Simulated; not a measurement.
# YCo4, HSE06: a self-consistent calculation at fixed positions

Program: an electronic-structure code (development build), plane waves with its own PAW datasets. The cell is a crystal's, with a point defect. It was generated, and needn't be a real material.

## Input

Lengths are in Å, energies in eV and positions fractional. Keys for the starting density, mixing and convergence are left out.

```yaml
crystal:
  lattice:
    - [2.429089, 4.183724, -0.034951]
    - [-2.429666, 4.184057, 0.003996]
    - [-0.03155, -0.014478, 3.926669]
  atoms:
    - { symbol: "Y", position: [0.983924, 0.966049, 0.005135] }
    - { symbol: Co, position: [0.50461, 0.535207, 0.576619] }
    - { symbol: Co, position: [0.502435, 0.023692, 0.485348] }
    - { symbol: Co, position: [0.982025, 0.494365, 0.528031] }
    - { symbol: Co, position: [0.322109, 0.373208, 0.97917] }
kpoints:
  mp_grid: { grid: [3, 3, 3], shift: [0, 0, 0] }
magnetization:
  spin_polarized: false
scf:
  occupations: { method: cold, width: 0.0823 }
hamiltonian:
  pseudopotentials: { kind: paw }
  xc: hse06
basis:
  ecutwfc: 420
```

## Result

The hybrid ran on the mesh above. Its free energy and density were then corrected to a 4×4×5 mesh, by adding the change that a PBE run showed between the two meshes.

- Free energy: -24342.3610 eV per cell, -4868.4722 eV per atom (its zero depends on the PAW datasets)
- Valence electrons: 79
- k-points at the start of the run: 14
- Spin: not polarised

Electrons near each atom are the smooth valence density's integral over a sphere (radii in Å: Y 1.40, Co 1.39). The spheres may overlap, only waves up to 11 Å⁻¹ are summed, and the values aren't ionic charges.

| Atom | Electrons |
|---|---|
| Y 1 | 8.87 |
| Co 2 | 16.94 |
| Co 3 | 16.80 |
| Co 4 | 16.85 |
| Co 5 | 17.11 |

Long-wave Fourier components of the smooth valence density, as its integral over the cell times exp(-iG·r), in electrons:

| h k l | d, Å | Re | Im |
|---|---|---|---|
| 0 1 0 | 4.202 | -17.4 | -8.30 |
| 1 0 0 | 4.201 | -13.8 | -9.99 |
| 1 1 0 | 4.184 | -12.6 | 12.5 |
| 0 0 1 | 3.926 | -19.7 | 9.40 |
| 1 0 -1 | 2.894 | 9.59 | -9.09 |
| 0 1 1 | 2.883 | 6.71 | -18.0 |
| 1 1 -1 | 2.874 | 13.7 | 11.7 |
| 0 1 -1 | 2.854 | 6.88 | 2.36 |
| 1 1 1 | 2.853 | 14.5 | 19.2 |
| 1 0 1 | 2.844 | 11.7 | -15.6 |
| 1 -1 0 | 2.429 | 3.17 | 2.81 |
| 1 2 0 | 2.419 | 3.85 | 7.84 |
| 2 1 0 | 2.419 | 4.09 | -1.39 |
| 0 2 0 | 2.101 | 31.1 | 4.64 |

This state isn't known to be the ground state.
